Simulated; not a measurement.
# Nb6Pt2, r2SCAN: a self-consistent calculation at fixed positions

Program: an electronic-structure code (development build), plane waves with its own PAW datasets. The cell matches entry 1538015 of the Crystallography Open Database, at 0.977 times its volume per atom.

## Input

Lengths are in Å, energies in eV and positions fractional. Keys for the starting density, mixing and convergence are left out.

```yaml
crystal:
  lattice:
    - [5.11621405, 0.0, 0.0]
    - [0.0, 5.11621405, 0.0]
    - [0.0, 0.0, 5.11621405]
  atoms:
    - { symbol: Nb, position: [0.25, 0.0, 0.5] }
    - { symbol: Nb, position: [0.5, 0.75, 0.0] }
    - { symbol: Nb, position: [0.75, 0.0, 0.5] }
    - { symbol: Nb, position: [0.5, 0.25, 0.0] }
    - { symbol: Nb, position: [0.0, 0.5, 0.75] }
    - { symbol: Nb, position: [0.0, 0.5, 0.25] }
    - { symbol: Pt, position: [0.0, 0.0, 0.0] }
    - { symbol: Pt, position: [0.5, 0.5, 0.5] }
kpoints:
  mp_grid: { grid: [4, 4, 4], shift: [0.0, 0.0, 0.0] }
magnetization:
  spin_polarized: false
scf:
  occupations: { method: fermi_dirac }
  lower_state_search: "off"
hamiltonian:
  pseudopotentials: { kind: paw }
  xc: r2scan
basis:
  ecutwfc: 500
```

## Result

- Free energy: -52459.1329 eV per cell, -6557.3916 eV per atom (its zero depends on the PAW datasets)
- Energy extrapolated to zero smearing: -52458.9932 eV per cell
- Valence electrons: 114
- k-points at the start of the run: 10
- Spin: not polarised

Electrons near each atom are the smooth valence density's integral over a sphere (radii in Å: Nb 1.40, Pt 1.40). The spheres may overlap, only waves up to 11 Å⁻¹ are summed, and the values aren't ionic charges.

| Atom | Electrons |
|---|---|
| Nb 1 | 11.54 |
| Nb 2 | 11.54 |
| Nb 3 | 11.54 |
| Nb 4 | 11.54 |
| Nb 5 | 11.54 |
| Nb 6 | 11.54 |
| Pt 7 | 17.26 |
| Pt 8 | 17.26 |

Long-wave Fourier components of the smooth valence density, as its integral over the cell times exp(-iG·r), in electrons:

| h k l | d, Å | Re | Im |
|---|---|---|---|
| 0 1 1 | 3.618 | 8.87 | 0.00 |
| 0 1 -1 | 3.618 | 8.87 | 0.00 |
| 1 0 1 | 3.618 | 8.87 | 0.00 |
| 1 0 -1 | 3.618 | 8.87 | 0.00 |
| 1 1 0 | 3.618 | 8.87 | 0.00 |
| 1 -1 0 | 3.618 | 8.87 | 0.00 |
| 0 0 2 | 2.558 | 29.6 | 0.00 |
| 0 2 0 | 2.558 | 29.6 | 0.00 |
| 2 0 0 | 2.558 | 29.6 | 0.00 |
| 0 1 2 | 2.288 | 18.6 | 0.00 |
| 0 1 -2 | 2.288 | 18.6 | 0.00 |
| 0 2 1 | 2.288 | -18.6 | 0.00 |
| 0 2 -1 | 2.288 | -18.6 | 0.00 |
| 1 0 2 | 2.288 | -18.6 | 0.00 |

This state isn't known to be the ground state.
